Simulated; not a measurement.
# As2I6, a composed functional: a self-consistent calculation at fixed positions

Program: an electronic-structure code (development build), plane waves with its own PAW datasets. The cell is a crystal's, with a point defect. It was generated, and needn't be a real material.

## Input

Lengths are in Å, energies in eV and positions fractional. Keys for the starting density, mixing and convergence are left out.

```yaml
crystal:
  lattice:
    - [3.016856, -2.572167, -5.926045]
    - [-0.086553, 3.861298, -5.852334]
    - [4.908407, 6.358533, 0.142744]
  atoms:
    - { symbol: As, position: [0.180643, 0.588538, 0.597009] }
    - { symbol: I, position: [0.817126, 0.393146, 0.400208] }
    - { symbol: I, position: [0.460834, 0.804734, 0.246037] }
    - { symbol: As, position: [0.750744, 0.179989, 0.246261] }
    - { symbol: I, position: [0.048077, 0.483464, 0.275973] }
    - { symbol: I, position: [0.55307, 0.181629, 0.752552] }
    - { symbol: I, position: [0.272636, 0.801581, 0.754018] }
    - { symbol: I, position: [0.964507, 0.482957, 0.770294] }
kpoints:
  mp_grid: { grid: [3, 4, 3], shift: [0.5, 0.0, 0.5] }
magnetization:
  spin_polarized: false
scf:
  occupations: { method: fermi_dirac }
  lower_state_search: "off"
hamiltonian:
  pseudopotentials: { kind: paw }
  xc: { exchange: r2scan, correlation: pbe }
total_charge: -2
basis:
  ecutwfc: 500
```

## Result

- Free energy: -54869.8891 eV per cell, -6858.7361 eV per atom (its zero depends on the PAW datasets)
- Energy extrapolated to zero smearing: -54869.8045 eV per cell
- Valence electrons: 134
- k-points at the start of the run: 19
- Spin: not polarised

Electrons near each atom are the smooth valence density's integral over a sphere (radii in Å: As 1.40, I 1.40). The spheres may overlap, only waves up to 11 Å⁻¹ are summed, and the values aren't ionic charges.

| Atom | Electrons |
|---|---|
| As 1 | 14.34 |
| I 2 | 15.82 |
| I 3 | 15.40 |
| As 4 | 14.00 |
| I 5 | 15.59 |
| I 6 | 15.25 |
| I 7 | 15.21 |
| I 8 | 15.31 |

Long-wave Fourier components of the smooth valence density, as its integral over the cell times exp(-iG·r), in electrons:

| h k l | d, Å | Re | Im |
|---|---|---|---|
| 0 0 1 | 6.960 | -22.6 | 0.35 |
| 1 0 0 | 5.914 | 9.50 | 0.23 |
| 1 1 0 | 5.911 | -0.36 | -3.67 |
| 0 1 1 | 5.849 | 11.0 | 1.86 |
| 1 0 -1 | 5.401 | -36.2 | 1.81 |
| 0 1 0 | 5.301 | -28.8 | -2.84 |
| 1 1 1 | 5.184 | -26.9 | -0.89 |
| 1 1 -1 | 4.038 | 18.9 | -0.78 |
| 0 1 2 | 3.948 | 12.2 | -6.07 |
| 1 0 1 | 3.947 | 14.1 | -0.77 |
| 1 -1 -1 | 3.571 | -8.82 | 1.71 |
| 2 1 0 | 3.562 | -13.9 | 1.73 |
| 1 0 -2 | 3.508 | 23.2 | -6.58 |
| 1 2 1 | 3.505 | -9.68 | 1.76 |

This state isn't known to be the ground state.
